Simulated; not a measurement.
# Ni2S2Bi, ωPBEh: a self-consistent calculation at fixed positions

Program: an electronic-structure code (development build), plane waves with its own PAW datasets. The cell is a known structure type with other elements put in, at an estimated volume. It was generated, and needn't be a real material.

## Input

Lengths are in Å, energies in eV and positions fractional. Keys for the starting density, mixing and convergence are left out.

```yaml
crystal:
  lattice:
    - [0.0, 3.855778, 0.0]
    - [3.855778, 0.0, 0.0]
    - [1.927889, 1.927889, -6.49239]
  atoms:
    - { symbol: Ni, position: [0.75, 0.25, 0.5] }
    - { symbol: Ni, position: [0.25, 0.75, 0.5] }
    - { symbol: S, position: [0.36, 0.36, 0.28] }
    - { symbol: S, position: [0.64, 0.64, 0.72] }
    - { symbol: Bi, position: [0.0, 0.0, 0.0] }
kpoints:
  mp_grid: { grid: [3, 3, 2], shift: [0, 0, 0] }
magnetization:
  spin_polarized: false
scf:
  occupations: { method: fermi_dirac }
hamiltonian:
  pseudopotentials: { kind: paw }
  xc: wpbeh
basis:
  ecutwfc: 420
```

## Result

The hybrid ran on the mesh above. Its free energy and density were then corrected to a 5×5×3 mesh, by adding the change that a PBE run showed between the two meshes.

- Free energy: -25869.8863 eV per cell, -5173.9773 eV per atom (its zero depends on the PAW datasets)
- Valence electrons: 63
- k-points at the start of the run: 8
- Spin: not polarised

Electrons near each atom are the smooth valence density's integral over a sphere (radii in Å: Ni 1.38, S 1.32, Bi 1.40). The spheres may overlap, only waves up to 11 Å⁻¹ are summed, and the values aren't ionic charges.

| Atom | Electrons |
|---|---|
| Ni 1 | 17.64 |
| Ni 2 | 17.64 |
| S 3 | 5.28 |
| S 4 | 5.28 |
| Bi 5 | 12.50 |

Long-wave Fourier components of the smooth valence density, as its integral over the cell times exp(-iG·r), in electrons:

| h k l | d, Å | Re | Im |
|---|---|---|---|
| 0 0 1 | 6.492 | -22.9 | 0.00 |
| 0 1 0 | 3.696 | 4.97 | 0.00 |
| 0 1 1 | 3.696 | 4.97 | 0.00 |
| 1 0 0 | 3.696 | 4.97 | 0.00 |
| 1 0 1 | 3.696 | 4.97 | 0.00 |
| 0 0 2 | 3.246 | 31.3 | 0.00 |
| 0 1 2 | 2.879 | 11.6 | 0.00 |
| 0 1 -1 | 2.879 | 11.6 | 0.00 |
| 1 0 2 | 2.879 | 11.6 | 0.00 |
| 1 0 -1 | 2.879 | 11.6 | 0.00 |
| 1 1 1 | 2.726 | -14.7 | 0.00 |
| 1 -1 0 | 2.726 | -14.8 | 0.00 |
| 1 1 0 | 2.514 | 30.5 | 0.00 |
| 1 1 2 | 2.514 | 30.5 | 0.00 |

This state isn't known to be the ground state.
